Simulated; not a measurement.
# Pb2F2Cl2, PBE: a self-consistent calculation at fixed positions

Program: an electronic-structure code (development build), plane waves with its own PAW datasets. The cell is strained, with displaced atoms. It was generated, and needn't be a real material.

## Input

Lengths are in Å, energies in eV and positions fractional. Keys for the starting density, mixing and convergence are left out.

```yaml
crystal:
  lattice:
    - [3.986191, -0.063753, 0.081882]
    - [-0.063753, 4.022859, -0.019449]
    - [0.14436, -0.034289, 7.217976]
  atoms:
    - { symbol: Pb, position: [0.231643, 0.26006, 0.207663] }
    - { symbol: Pb, position: [0.75436, 0.768679, 0.786558] }
    - { symbol: F, position: [0.250248, 0.745723, 0.993992] }
    - { symbol: F, position: [0.764123, 0.23098, 0.012917] }
    - { symbol: Cl, position: [0.26013, 0.254817, 0.656571] }
    - { symbol: Cl, position: [0.7576, 0.755014, 0.357878] }
kpoints:
  mp_grid: { grid: [5, 5, 3], shift: [0.5, 0.5, 0.5] }
magnetization:
  spin_polarized: false
scf:
  occupations: { method: fermi_dirac }
  lower_state_search: "off"
hamiltonian:
  pseudopotentials: { kind: paw }
  xc: pbe
basis:
  ecutwfc: 420
```

## Result

- Free energy: -27593.4762 eV per cell, -4598.9127 eV per atom (its zero depends on the PAW datasets)
- Energy extrapolated to zero smearing: -27593.4762 eV per cell
- Valence electrons: 56
- k-points at the start of the run: 38
- Spin: not polarised

Electrons near each atom are the smooth valence density's integral over a sphere (radii in Å: Pb 1.40, F 0.96, Cl 1.28). The spheres may overlap, only waves up to 11 Å⁻¹ are summed, and the values aren't ionic charges.

| Atom | Electrons |
|---|---|
| Pb 1 | 11.78 |
| Pb 2 | 11.78 |
| F 3 | 6.69 |
| F 4 | 6.69 |
| Cl 5 | 6.23 |
| Cl 6 | 6.23 |

Long-wave Fourier components of the smooth valence density, as its integral over the cell times exp(-iG·r), in electrons:

| h k l | d, Å | Re | Im |
|---|---|---|---|
| 0 0 1 | 7.213 | 12.0 | 0.14 |
| 0 1 0 | 4.021 | 1.08 | 0.00 |
| 1 0 0 | 3.982 | 1.79 | 0.04 |
| 0 0 2 | 3.607 | -6.21 | -0.81 |
| 1 0 1 | 3.547 | -8.15 | -1.79 |
| 0 1 -1 | 3.525 | 11.0 | -1.77 |
| 0 1 1 | 3.499 | -9.69 | 0.64 |
| 1 0 -1 | 3.428 | 9.63 | 0.49 |
| 1 -1 0 | 2.875 | 10.2 | 2.97 |
| 1 1 0 | 2.786 | -9.47 | 1.48 |
| 1 0 2 | 2.728 | -11.2 | 0.14 |
| 1 -1 1 | 2.704 | -9.87 | 2.27 |
| 0 1 -2 | 2.696 | 13.3 | -0.19 |
| 0 1 2 | 2.674 | -12.8 | 1.00 |

This state isn't known to be the ground state.
